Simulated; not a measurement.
# N8Zn4Ge4, r2SCAN: a self-consistent calculation at fixed positions

Program: an electronic-structure code (development build), plane waves with its own PAW datasets. The cell is a slab in vacuum. It was generated, and needn't be a real material.

## Input

Lengths are in Å, energies in eV and positions fractional. Keys for the starting density, mixing and convergence are left out.

```yaml
crystal:
  lattice:
    - [5.221395, 0.0, 0.0]
    - [-0.051915, 5.497019, 0.0]
    - [0.0, 0.0, 22.16444842]
  atoms:
    - { symbol: "N", position: [0.364376, 0.067284, 0.59595964] }
    - { symbol: "N", position: [0.86231, 0.912198, 0.53904669] }
    - { symbol: "N", position: [0.844374, 0.40237, 0.45727671] }
    - { symbol: "N", position: [0.346231, 0.573, 0.39208983] }
    - { symbol: Zn, position: [0.032891, 0.077849, 0.47044318] }
    - { symbol: Zn, position: [0.508937, 0.899372, 0.38349702] }
    - { symbol: Zn, position: [0.480458, 0.367025, 0.61650298] }
    - { symbol: Zn, position: [0.003013, 0.546433, 0.53088352] }
    - { symbol: Ge, position: [0.029775, 0.112522, 0.60031175] }
    - { symbol: Ge, position: [0.493475, 0.899088, 0.54847765] }
    - { symbol: Ge, position: [0.529365, 0.416872, 0.45558248] }
    - { symbol: Ge, position: [0.013965, 0.565668, 0.38450806] }
    - { symbol: "N", position: [0.381395, 0.118104, 0.46239078] }
    - { symbol: "N", position: [0.880153, 0.916005, 0.38523479] }
    - { symbol: "N", position: [0.900826, 0.397462, 0.60945457] }
    - { symbol: "N", position: [0.414387, 0.574252, 0.52832425] }
kpoints:
  mp_grid: { grid: [4, 4, 1], shift: [0.0, 0.5, 0.0] }
magnetization:
  spin_polarized: false
scf:
  occupations: { method: fermi_dirac }
  lower_state_search: "off"
hamiltonian:
  pseudopotentials: { kind: paw }
  xc: r2scan
efield:
  axis: 3
  dipole_correction: true
basis:
  ecutwfc: 500
```

## Result

- Free energy: -33585.4198 eV per cell, -2099.0887 eV per atom (its zero depends on the PAW datasets)
- Energy extrapolated to zero smearing: -33585.4066 eV per cell
- Valence electrons: 144
- k-points at the start of the run: 8
- Spin: not polarised

Electrons near each atom are the smooth valence density's integral over a sphere (radii in Å: N 1.02, Zn 1.40, Ge 1.40). The spheres may overlap, only waves up to 11 Å⁻¹ are summed, and the values aren't ionic charges.

| Atom | Electrons |
|---|---|
| N 1 | 5.50 |
| N 2 | 4.92 |
| N 3 | 5.18 |
| N 4 | 5.03 |
| Zn 5 | 11.94 |
| Zn 6 | 11.46 |
| Zn 7 | 11.47 |
| Zn 8 | 11.64 |
| Ge 9 | 14.13 |
| Ge 10 | 14.43 |
| Ge 11 | 14.61 |
| Ge 12 | 13.44 |
| N 13 | 4.98 |
| N 14 | 4.63 |
| N 15 | 4.90 |
| N 16 | 4.92 |

Long-wave Fourier components of the smooth valence density, as its integral over the cell times exp(-iG·r), in electrons:

| h k l | d, Å | Re | Im |
|---|---|---|---|
| 0 0 1 | 22.164 | -124 | -1.47 |
| 0 0 2 | 11.082 | 74.1 | 0.84 |
| 0 0 3 | 7.388 | -17.2 | 2.18 |
| 0 0 4 | 5.541 | -22.8 | -5.70 |
| 0 1 0 | 5.497 | -2.17 | -6.91 |
| 0 1 1 | 5.335 | 16.5 | 11.1 |
| 0 1 -1 | 5.335 | -13.5 | 1.42 |
| 1 0 0 | 5.221 | -0.25 | -4.07 |
| 1 0 1 | 5.082 | 2.28 | 2.48 |
| 1 0 -1 | 5.082 | -1.74 | 4.18 |
| 0 1 2 | 4.925 | -19.7 | -13.4 |
| 0 1 -2 | 4.925 | 19.4 | 4.59 |
| 1 0 2 | 4.723 | -3.47 | -0.87 |
| 1 0 -2 | 4.723 | 2.99 | -1.89 |

This state isn't known to be the ground state.
